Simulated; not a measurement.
# Tl3Pt3Ga3, PBE: a self-consistent calculation at fixed positions

Program: an electronic-structure code (development build), plane waves with its own PAW datasets. The cell is a known structure type with other elements put in, then strained and with its atoms displaced. It was generated, and needn't be a real material.

## Input

Lengths are in Å, energies in eV and positions fractional. Keys for the starting density, mixing and convergence are left out.

```yaml
crystal:
  lattice:
    - [3.602564, 6.282719, -0.029004]
    - [-3.726181, 6.354089, 0.058647]
    - [-0.042968, 0.00839, 3.610739]
  atoms:
    - { symbol: Tl, position: [0.252526, 0.759449, 0.985679] }
    - { symbol: Tl, position: [0.755913, 0.02892, 0.013949] }
    - { symbol: Tl, position: [0.946363, 0.30868, 0.045926] }
    - { symbol: Pt, position: [0.022516, 0.969141, 0.501533] }
    - { symbol: Pt, position: [0.343825, 0.354383, 0.935985] }
    - { symbol: Pt, position: [0.679469, 0.662696, 0.99099] }
    - { symbol: Ga, position: [0.583975, 0.400717, 0.537137] }
    - { symbol: Ga, position: [0.41306, 0.005703, 0.507151] }
    - { symbol: Ga, position: [0.041047, 0.55771, 0.515562] }
kpoints:
  mp_grid: { grid: [3, 3, 5], shift: [0.5, 0.5, 0.0] }
magnetization:
  spin_polarized: false
scf:
  occupations: { method: fermi_dirac }
  lower_state_search: "off"
hamiltonian:
  pseudopotentials: { kind: paw }
  xc: pbe
basis:
  ecutwfc: 420
```

## Result

- Free energy: -83247.2871 eV per cell, -9249.6986 eV per atom (its zero depends on the PAW datasets)
- Energy extrapolated to zero smearing: -83247.2298 eV per cell
- Valence electrons: 132
- k-points at the start of the run: 23
- Spin: not polarised

Electrons near each atom are the smooth valence density's integral over a sphere (radii in Å: Tl 1.40, Pt 1.40, Ga 1.40). The spheres may overlap, only waves up to 11 Å⁻¹ are summed, and the values aren't ionic charges.

| Atom | Electrons |
|---|---|
| Tl 1 | 11.78 |
| Tl 2 | 11.65 |
| Tl 3 | 11.62 |
| Pt 4 | 17.51 |
| Pt 5 | 17.12 |
| Pt 6 | 17.07 |
| Ga 7 | 12.05 |
| Ga 8 | 11.76 |
| Ga 9 | 11.99 |

Long-wave Fourier components of the smooth valence density, as its integral over the cell times exp(-iG·r), in electrons:

| h k l | d, Å | Re | Im |
|---|---|---|---|
| 0 1 0 | 6.392 | -3.65 | -0.30 |
| 1 1 0 | 6.317 | 7.02 | 3.73 |
| 1 0 0 | 6.285 | 1.86 | -0.64 |
| 1 2 0 | 3.682 | 23.1 | -1.71 |
| 1 -1 0 | 3.663 | 8.44 | -6.19 |
| 2 1 0 | 3.621 | 20.7 | 0.31 |
| 0 0 1 | 3.610 | 6.32 | 7.20 |
| 0 2 0 | 3.196 | 15.9 | 10.4 |
| 0 1 1 | 3.175 | -10.6 | -4.08 |
| 2 2 0 | 3.159 | 7.97 | 8.12 |
| 1 0 -1 | 3.155 | -13.0 | 14.1 |
| 2 0 0 | 3.143 | 7.44 | -0.63 |
| 1 1 1 | 3.140 | -11.3 | -2.42 |
| 1 1 -1 | 3.128 | -0.05 | -2.29 |

This state isn't known to be the ground state.
